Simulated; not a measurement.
# Ga2Au2Y2, r2SCAN: a self-consistent calculation at fixed positions

Program: an electronic-structure code (development build), plane waves with its own PAW datasets. The cell is a known structure type with other elements put in, at an estimated volume. It was generated, and needn't be a real material.

## Input

Lengths are in Å, energies in eV and positions fractional. Keys for the starting density, mixing and convergence are left out.

```yaml
crystal:
  lattice:
    - [4.410708, 0.0, 0.0]
    - [-2.205354, 3.819787, 0.0]
    - [0.0, 0.0, 7.286517]
  atoms:
    - { symbol: Ga, position: [0.3333, 0.6667, 0.48] }
    - { symbol: Ga, position: [0.6666, 0.3333, 0.98] }
    - { symbol: Au, position: [0.3333, 0.6667, 0.046] }
    - { symbol: Au, position: [0.6666, 0.3333, 0.546] }
    - { symbol: "Y", position: [0.0, 0.0, 0.0] }
    - { symbol: "Y", position: [0.0, 0.0, 0.5] }
kpoints:
  mp_grid: { grid: [5, 5, 3], shift: [0.0, 0.0, 0.0] }
magnetization:
  spin_polarized: false
scf:
  occupations: { method: cold, width: 0.063 }
  lower_state_search: "off"
hamiltonian:
  pseudopotentials: { kind: paw }
  xc: r2scan
basis:
  ecutwfc: 500
```

## Result

- Free energy: -41623.2927 eV per cell, -6937.2154 eV per atom (its zero depends on the PAW datasets)
- Energy extrapolated to zero smearing: -41623.2923 eV per cell
- Valence electrons: 86
- k-points at the start of the run: 24
- Spin: not polarised

Electrons near each atom are the smooth valence density's integral over a sphere (radii in Å: Ga 1.40, Au 1.40, Y 1.40). The spheres may overlap, only waves up to 11 Å⁻¹ are summed, and the values aren't ionic charges.

| Atom | Electrons |
|---|---|
| Ga 1 | 12.53 |
| Ga 2 | 12.53 |
| Au 3 | 18.34 |
| Au 4 | 18.34 |
| Y 5 | 9.51 |
| Y 6 | 9.51 |

Long-wave Fourier components of the smooth valence density, as its integral over the cell times exp(-iG·r), in electrons:

| h k l | d, Å | Re | Im |
|---|---|---|---|
| 0 1 0 | 3.820 | -11.0 | 0.00 |
| 1 0 0 | 3.820 | -11.0 | -0.01 |
| 1 -1 0 | 3.820 | -11.0 | -0.01 |
| 0 0 2 | 3.643 | 55.3 | -9.89 |
| 0 1 1 | 3.383 | 8.43 | 4.82 |
| 0 1 -1 | 3.383 | -8.43 | 4.82 |
| 1 0 1 | 3.383 | -8.43 | -4.82 |
| 1 0 -1 | 3.383 | 8.43 | -4.81 |
| 1 -1 1 | 3.383 | 8.43 | 4.82 |
| 1 -1 -1 | 3.383 | -8.43 | 4.81 |
| 0 1 2 | 2.636 | -7.57 | 3.48 |
| 0 1 -2 | 2.636 | -7.57 | -3.48 |
| 1 0 2 | 2.636 | -7.58 | 3.47 |
| 1 0 -2 | 2.636 | -7.58 | -3.49 |

This state isn't known to be the ground state.
